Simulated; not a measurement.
# Pb4As2O5Cl4, PBE: a self-consistent calculation at fixed positions

Program: an electronic-structure code (development build), plane waves with its own PAW datasets. The cell is a crystal's, with a point defect. It was generated, and needn't be a real material.

## Input

Lengths are in Å, energies in eV and positions fractional. Keys for the starting density, mixing and convergence are left out.

```yaml
crystal:
  lattice:
    - [6.519629, 0.020842, -0.090679]
    - [0.017964, 5.605734, -0.044027]
    - [-0.245277, -0.074412, 9.318706]
  atoms:
    - { symbol: Pb, position: [0.288934, 0.25017, 0.439648] }
    - { symbol: Pb, position: [0.712411, 0.751933, 0.560217] }
    - { symbol: Pb, position: [0.527762, 0.245076, 0.835914] }
    - { symbol: Pb, position: [0.467899, 0.751664, 0.159415] }
    - { symbol: As, position: [0.773226, 0.254357, 0.308906] }
    - { symbol: As, position: [0.223414, 0.751323, 0.687409] }
    - { symbol: O, position: [0.740278, 0.253751, 0.119741] }
    - { symbol: O, position: [0.259115, 0.749337, 0.878104] }
    - { symbol: O, position: [0.404443, 0.517858, 0.646166] }
    - { symbol: O, position: [0.401182, 0.986089, 0.647973] }
    - { symbol: O, position: [0.596399, 0.483086, 0.353417] }
    - { symbol: Cl, position: [0.242448, 0.249438, 0.098099] }
    - { symbol: Cl, position: [0.759342, 0.743001, 0.902243] }
    - { symbol: Cl, position: [0.878725, 0.25041, 0.663666] }
    - { symbol: Cl, position: [0.116731, 0.742619, 0.342554] }
kpoints:
  mp_grid: { grid: [3, 3, 2], shift: [0.0, 0.0, 0.0] }
magnetization:
  spin_polarized: false
scf:
  occupations: { method: fermi_dirac }
  lower_state_search: "off"
hamiltonian:
  pseudopotentials: { kind: paw }
  xc: pbe
basis:
  ecutwfc: 420
```

## Result

- Free energy: -64495.4582 eV per cell, -4299.6972 eV per atom (its zero depends on the PAW datasets)
- Energy extrapolated to zero smearing: -64495.3994 eV per cell
- Valence electrons: 144
- k-points at the start of the run: 10
- Spin: not polarised

Electrons near each atom are the smooth valence density's integral over a sphere (radii in Å: Pb 1.40, As 1.40, O 0.95, Cl 1.28). The spheres may overlap, only waves up to 11 Å⁻¹ are summed, and the values aren't ionic charges.

| Atom | Electrons |
|---|---|
| Pb 1 | 11.77 |
| Pb 2 | 11.76 |
| Pb 3 | 11.77 |
| Pb 4 | 11.70 |
| As 5 | 14.69 |
| As 6 | 15.10 |
| O 7 | 5.55 |
| O 8 | 5.57 |
| O 9 | 5.69 |
| O 10 | 5.69 |
| O 11 | 5.69 |
| Cl 12 | 6.13 |
| Cl 13 | 6.12 |
| Cl 14 | 6.18 |
| Cl 15 | 6.18 |

Long-wave Fourier components of the smooth valence density, as its integral over the cell times exp(-iG·r), in electrons:

| h k l | d, Å | Re | Im |
|---|---|---|---|
| 0 0 1 | 9.313 | -19.0 | 5.07 |
| 1 0 0 | 6.515 | -29.5 | -3.50 |
| 0 1 0 | 5.605 | -5.85 | 0.54 |
| 1 0 -1 | 5.442 | -18.2 | 5.65 |
| 1 0 1 | 5.241 | 10.0 | -1.50 |
| 0 1 -1 | 4.836 | 22.3 | -5.65 |
| 0 1 1 | 4.770 | -15.6 | 4.51 |
| 0 0 2 | 4.657 | -16.5 | -5.64 |
| 1 1 0 | 4.261 | 20.0 | -3.22 |
| 1 -1 0 | 4.237 | -12.4 | -3.74 |
| 1 1 -1 | 3.932 | 15.7 | 4.38 |
| 1 -1 -1 | 3.877 | -16.3 | 5.25 |
| 1 0 -2 | 3.862 | 10.6 | -3.72 |
| 1 -1 1 | 3.836 | -0.79 | -1.77 |

This state isn't known to be the ground state.
